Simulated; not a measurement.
# Br2Li2O4H8, a composed functional: a self-consistent calculation at fixed positions

Program: an electronic-structure code (development build), plane waves with its own PAW datasets. The cell is strained, with displaced atoms. It was generated, and needn't be a real material.

## Input

Lengths are in Å, energies in eV and positions fractional. Keys for the starting density, mixing and convergence are left out.

```yaml
crystal:
  lattice:
    - [5.236771, -0.02474, 0.056934]
    - [2.587177, 5.654529, 0.071536]
    - [0.924994, 2.680328, 5.579892]
  atoms:
    - { symbol: Br, position: [0.257025, 0.111167, 0.235738] }
    - { symbol: Br, position: [0.741872, 0.877232, 0.775444] }
    - { symbol: Li, position: [0.312387, 0.376054, 0.482789] }
    - { symbol: Li, position: [0.68852, 0.618793, 0.522901] }
    - { symbol: O, position: [0.992474, 0.71586, 0.300517] }
    - { symbol: O, position: [0.011544, 0.277407, 0.704896] }
    - { symbol: O, position: [0.604751, 0.487275, 0.289398] }
    - { symbol: O, position: [0.386559, 0.515795, 0.713355] }
    - { symbol: H, position: [0.976969, 0.865751, 0.311108] }
    - { symbol: H, position: [0.026695, 0.142217, 0.684482] }
    - { symbol: H, position: [0.798925, 0.370934, 0.310324] }
    - { symbol: H, position: [0.193381, 0.628852, 0.709209] }
    - { symbol: H, position: [0.589418, 0.620057, 0.139473] }
    - { symbol: H, position: [0.418813, 0.378917, 0.856525] }
    - { symbol: H, position: [0.966006, 0.763046, 0.127631] }
    - { symbol: H, position: [0.023422, 0.227868, 0.870059] }
kpoints:
  mp_grid: { grid: [4, 4, 3], shift: [0.0, 0.0, 0.0] }
magnetization:
  spin_polarized: false
scf:
  occupations: { method: fermi_dirac }
  lower_state_search: "off"
hamiltonian:
  pseudopotentials: { kind: paw }
  xc: { exchange: { pbe: 0.57, b88: 0.43 }, correlation: pbe }
basis:
  ecutwfc: 420
```

## Result

- Free energy: -8392.6376 eV per cell, -524.5399 eV per atom (its zero depends on the PAW datasets)
- Energy extrapolated to zero smearing: -8392.6376 eV per cell
- Valence electrons: 52
- k-points at the start of the run: 26
- Spin: not polarised

Electrons near each atom are the smooth valence density's integral over a sphere (radii in Å: Br 1.40, Li 1.40, O 0.95, H 0.66). The spheres may overlap, only waves up to 11 Å⁻¹ are summed, and the values aren't ionic charges.

| Atom | Electrons |
|---|---|
| Br 1 | 6.13 |
| Br 2 | 6.13 |
| Li 3 | 3.30 |
| Li 4 | 3.26 |
| O 5 | 6.05 |
| O 6 | 6.15 |
| O 7 | 6.10 |
| O 8 | 6.12 |
| H 9 | 1.14 |
| H 10 | 1.32 |
| H 11 | 1.07 |
| H 12 | 1.07 |
| H 13 | 1.23 |
| H 14 | 1.30 |
| H 15 | 0.97 |
| H 16 | 1.13 |

Long-wave Fourier components of the smooth valence density, as its integral over the cell times exp(-iG·r), in electrons:

| h k l | d, Å | Re | Im |
|---|---|---|---|
| 0 0 1 | 5.549 | -8.50 | 0.14 |
| 0 1 0 | 5.086 | -9.75 | 0.28 |
| 0 1 1 | 5.008 | 10.8 | 0.07 |
| 1 0 0 | 4.768 | 2.13 | -0.31 |
| 1 1 0 | 4.444 | -0.62 | -0.18 |
| 1 1 1 | 4.261 | -2.93 | -0.10 |
| 1 0 -1 | 3.695 | -0.30 | 0.13 |
| 1 0 1 | 3.542 | 0.51 | 0.45 |
| 0 1 -1 | 3.125 | 0.88 | 0.23 |
| 0 1 2 | 3.071 | -0.76 | 0.01 |
| 1 2 1 | 3.046 | 2.07 | -0.25 |
| 1 1 -1 | 2.999 | -0.25 | 0.23 |
| 1 -1 -1 | 2.979 | 17.2 | 0.09 |
| 1 -1 0 | 2.953 | 13.4 | 0.09 |

This state isn't known to be the ground state.
